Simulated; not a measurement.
# I8Au2Li2, a composed functional: a self-consistent calculation at fixed positions

Program: an electronic-structure code (development build), plane waves with its own PAW datasets. The cell is a crystal's, with a point defect. It was generated, and needn't be a real material.

## Input

Lengths are in Å, energies in eV and positions fractional. Keys for the starting density, mixing and convergence are left out.

```yaml
crystal:
  lattice:
    - [11.306122, 0.277357, 5.919358]
    - [0.079735, 4.399018, 0.048547]
    - [-3.781231, -0.000439, 6.116047]
  atoms:
    - { symbol: I, position: [0.116755, 0.019515, 0.323074] }
    - { symbol: I, position: [0.380963, 0.442141, 0.200367] }
    - { symbol: I, position: [0.890481, 0.004304, 0.666719] }
    - { symbol: I, position: [0.617939, 0.544808, 0.803478] }
    - { symbol: Au, position: [0.986377, 0.96588, 0.001699] }
    - { symbol: I, position: [0.505821, 0.521509, 0.479016] }
    - { symbol: I, position: [0.14786, 0.37207, 0.845873] }
    - { symbol: I, position: [0.369746, 0.849636, 0.635064] }
    - { symbol: I, position: [0.862837, 0.737317, 0.158039] }
    - { symbol: Au, position: [0.631194, 0.155703, 0.373966] }
    - { symbol: Li, position: [0.001823, 0.513459, 0.488963] }
    - { symbol: Li, position: [0.502054, 0.040478, 0.007773] }
kpoints:
  mp_grid: { grid: [2, 4, 3], shift: [0.0, 0.5, 0.0] }
magnetization:
  spin_polarized: false
scf:
  occupations: { method: fermi_dirac }
  lower_state_search: "off"
hamiltonian:
  pseudopotentials: { kind: paw }
  xc:
    exchange: { pbe: { weight: 1.0, kappa: 0.778, mu: 0.1562 } }
    correlation: lda
basis:
  ecutwfc: 420
```

## Result

- Free energy: -86802.0535 eV per cell, -7233.5045 eV per atom (its zero depends on the PAW datasets)
- Energy extrapolated to zero smearing: -86802.0173 eV per cell
- Valence electrons: 180
- k-points at the start of the run: 12
- Spin: not polarised

Electrons near each atom are the smooth valence density's integral over a sphere (radii in Å: I 1.40, Au 1.40, Li 1.40). The spheres may overlap, only waves up to 11 Å⁻¹ are summed, and the values aren't ionic charges.

| Atom | Electrons |
|---|---|
| I 1 | 15.10 |
| I 2 | 15.26 |
| I 3 | 15.13 |
| I 4 | 15.20 |
| Au 5 | 18.04 |
| I 6 | 15.50 |
| I 7 | 15.06 |
| I 8 | 15.24 |
| I 9 | 15.35 |
| Au 10 | 17.93 |
| Li 11 | 2.47 |
| Li 12 | 2.39 |

Long-wave Fourier components of the smooth valence density, as the integral over the cell of the density times exp(-iG·r), in electrons:

| h k l | d, Å | Re | Im |
|---|---|---|---|
| 1 0 0 | 12.721 | -0.46 | 2.37 |
| 0 0 1 | 7.172 | -7.73 | -4.02 |
| 1 0 -1 | 6.448 | 33.9 | -2.79 |
| 2 0 0 | 6.360 | 34.2 | -0.22 |
| 1 0 1 | 6.065 | 33.6 | 0.28 |
| 2 0 -1 | 4.937 | -3.93 | 6.86 |
| 2 0 1 | 4.598 | 1.40 | 2.18 |
| 0 1 0 | 4.396 | 8.84 | 3.21 |
| 3 0 0 | 4.240 | 2.32 | 9.60 |
| 1 1 0 | 4.211 | 35.8 | 12.6 |
| 1 -1 0 | 4.101 | 49.2 | 1.64 |
| 3 0 -1 | 3.770 | 20.6 | 0.69 |
| 0 1 1 | 3.753 | -11.3 | -0.78 |
| 0 1 -1 | 3.743 | 1.55 | 9.93 |

This state isn't known to be the ground state.
